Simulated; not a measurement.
# FFe, PBE: a self-consistent calculation at fixed positions

Program: an electronic-structure code (development build), plane waves with its own PAW datasets. The cell is a known structure type with other elements put in, then strained and with its atoms displaced. It was generated, and needn't be a real material.

## Input

Lengths are in Å, energies in eV and positions fractional. Keys for the starting density, mixing and convergence are left out.

```yaml
crystal:
  lattice:
    - [2.762881, -0.020158, -0.014661]
    - [-0.020158, 2.699491, 0.000383]
    - [-0.014661, 0.000383, 2.740765]
  atoms:
    - { symbol: F, position: [0.450594, 0.477559, 0.509747] }
    - { symbol: Fe, position: [0.906307, 0.980426, 0.959862] }
kpoints:
  mp_grid: { grid: [6, 7, 7], shift: [0.0, 0.5, 0.5] }
magnetization:
  spin_polarized: false
scf:
  occupations: { method: fermi_dirac }
  lower_state_search: "off"
hamiltonian:
  pseudopotentials: { kind: paw }
  xc: pbe
basis:
  ecutwfc: 420
```

## Result

- Free energy: -5285.4154 eV per cell, -2642.7077 eV per atom (its zero depends on the PAW datasets)
- Energy extrapolated to zero smearing: -5285.3010 eV per cell
- Valence electrons: 23
- k-points at the start of the run: 148
- Spin: not polarised

Electrons near each atom are the smooth valence density's integral over a sphere (radii in Å: F 0.96, Fe 1.40). The spheres may overlap, only waves up to 11 Å⁻¹ are summed, and the values aren't ionic charges.

| Atom | Electrons |
|---|---|
| F 1 | 6.66 |
| Fe 2 | 15.34 |

Long-wave Fourier components of the smooth valence density, as its integral over the cell times exp(-iG·r), in electrons:

| h k l | d, Å | Re | Im |
|---|---|---|---|
| 1 0 0 | 2.763 | 4.18 | 4.47 |
| 0 0 1 | 2.741 | 5.39 | 3.00 |
| 0 1 0 | 2.699 | 5.63 | 0.61 |
| 1 0 -1 | 1.956 | 11.4 | 4.14 |
| 1 -1 0 | 1.945 | 11.1 | 4.36 |
| 1 0 1 | 1.935 | 9.17 | 7.08 |
| 0 1 1 | 1.923 | 11.4 | 3.30 |
| 0 1 -1 | 1.923 | 11.8 | -0.30 |
| 1 1 0 | 1.917 | 9.56 | 6.97 |
| 1 -1 -1 | 1.592 | 3.55 | 0.72 |
| 1 -1 1 | 1.581 | 2.00 | 3.96 |
| 1 1 -1 | 1.576 | 3.28 | 1.45 |
| 1 1 1 | 1.565 | 1.01 | 4.18 |
| 2 0 0 | 1.381 | 3.89 | 6.23 |

This state isn't known to be the ground state.
